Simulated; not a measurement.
# Al2S8P2, a composed functional: a self-consistent calculation at fixed positions

Program: an electronic-structure code (development build), plane waves with its own PAW datasets. The cell is strained, with displaced atoms. It was generated, and needn't be a real material.

## Input

Lengths are in Å, energies in eV and positions fractional. Keys for the starting density, mixing and convergence are left out.

```yaml
crystal:
  lattice:
    - [5.455849, 0.016975, 0.009723]
    - [0.017156, 5.538617, -0.004788]
    - [0.015685, -0.007642, 8.776821]
  atoms:
    - { symbol: Al, position: [0.457645, 0.978165, 0.509307] }
    - { symbol: S, position: [0.19158, 0.266619, 0.12805] }
    - { symbol: S, position: [0.840688, 0.744143, 0.120867] }
    - { symbol: S, position: [0.197457, 0.724438, 0.847074] }
    - { symbol: S, position: [0.8229, 0.223795, 0.892079] }
    - { symbol: Al, position: [0.026105, 0.013345, 0.9773] }
    - { symbol: S, position: [0.737118, 0.760979, 0.609218] }
    - { symbol: S, position: [0.249372, 0.212607, 0.633331] }
    - { symbol: S, position: [0.792685, 0.225932, 0.373292] }
    - { symbol: S, position: [0.220376, 0.803825, 0.372244] }
    - { symbol: P, position: [0.029291, 0.53001, 0.019792] }
    - { symbol: P, position: [0.967515, 0.014688, 0.514686] }
kpoints:
  mp_grid: { grid: [4, 3, 2], shift: [0.5, 0.0, 0.0] }
magnetization:
  spin_polarized: false
scf:
  occupations: { method: fermi_dirac, width: 0.01 }
  lower_state_search: "off"
hamiltonian:
  pseudopotentials: { kind: paw }
  xc:
    exchange: { pbe: { weight: 1.0, kappa: 1.031, mu: 0.1579 } }
    correlation: lda
basis:
  ecutwfc: 420
```

## Result

- Free energy: -9863.6583 eV per cell, -821.9715 eV per atom (its zero depends on the PAW datasets)
- Energy extrapolated to zero smearing: -9863.6583 eV per cell
- Valence electrons: 64
- k-points at the start of the run: 12
- Spin: not polarised

Electrons near each atom are the smooth valence density's integral over a sphere (radii in Å: Al 1.40, S 1.32, P 1.39). The spheres may overlap, only waves up to 11 Å⁻¹ are summed, and the values aren't ionic charges.

| Atom | Electrons |
|---|---|
| Al 1 | 3.19 |
| S 2 | 5.73 |
| S 3 | 5.88 |
| S 4 | 5.55 |
| S 5 | 5.71 |
| Al 6 | 3.74 |
| S 7 | 5.55 |
| S 8 | 5.54 |
| S 9 | 5.54 |
| S 10 | 5.57 |
| P 11 | 5.96 |
| P 12 | 5.47 |

Long-wave Fourier components of the smooth valence density, as the integral over the cell of the density times exp(-iG·r), in electrons:

| h k l | d, Å | Re | Im |
|---|---|---|---|
| 0 0 1 | 8.777 | -0.37 | 0.27 |
| 0 1 0 | 5.538 | 6.65 | 0.19 |
| 1 0 0 | 5.456 | 16.6 | -1.41 |
| 0 1 -1 | 4.688 | -8.14 | -1.39 |
| 0 1 1 | 4.680 | -9.27 | 0.09 |
| 1 0 1 | 4.641 | 7.46 | -2.73 |
| 1 0 -1 | 4.626 | 5.98 | 1.11 |
| 0 0 2 | 4.388 | 8.28 | -0.97 |
| 1 1 0 | 3.899 | 0.32 | 0.22 |
| 1 -1 0 | 3.875 | 0.17 | 1.04 |
| 1 1 1 | 3.565 | -2.53 | 2.73 |
| 1 1 -1 | 3.561 | -2.52 | 2.73 |
| 1 -1 1 | 3.550 | -4.15 | 1.46 |
| 1 -1 -1 | 3.540 | -2.06 | -0.17 |

This state isn't known to be the ground state.
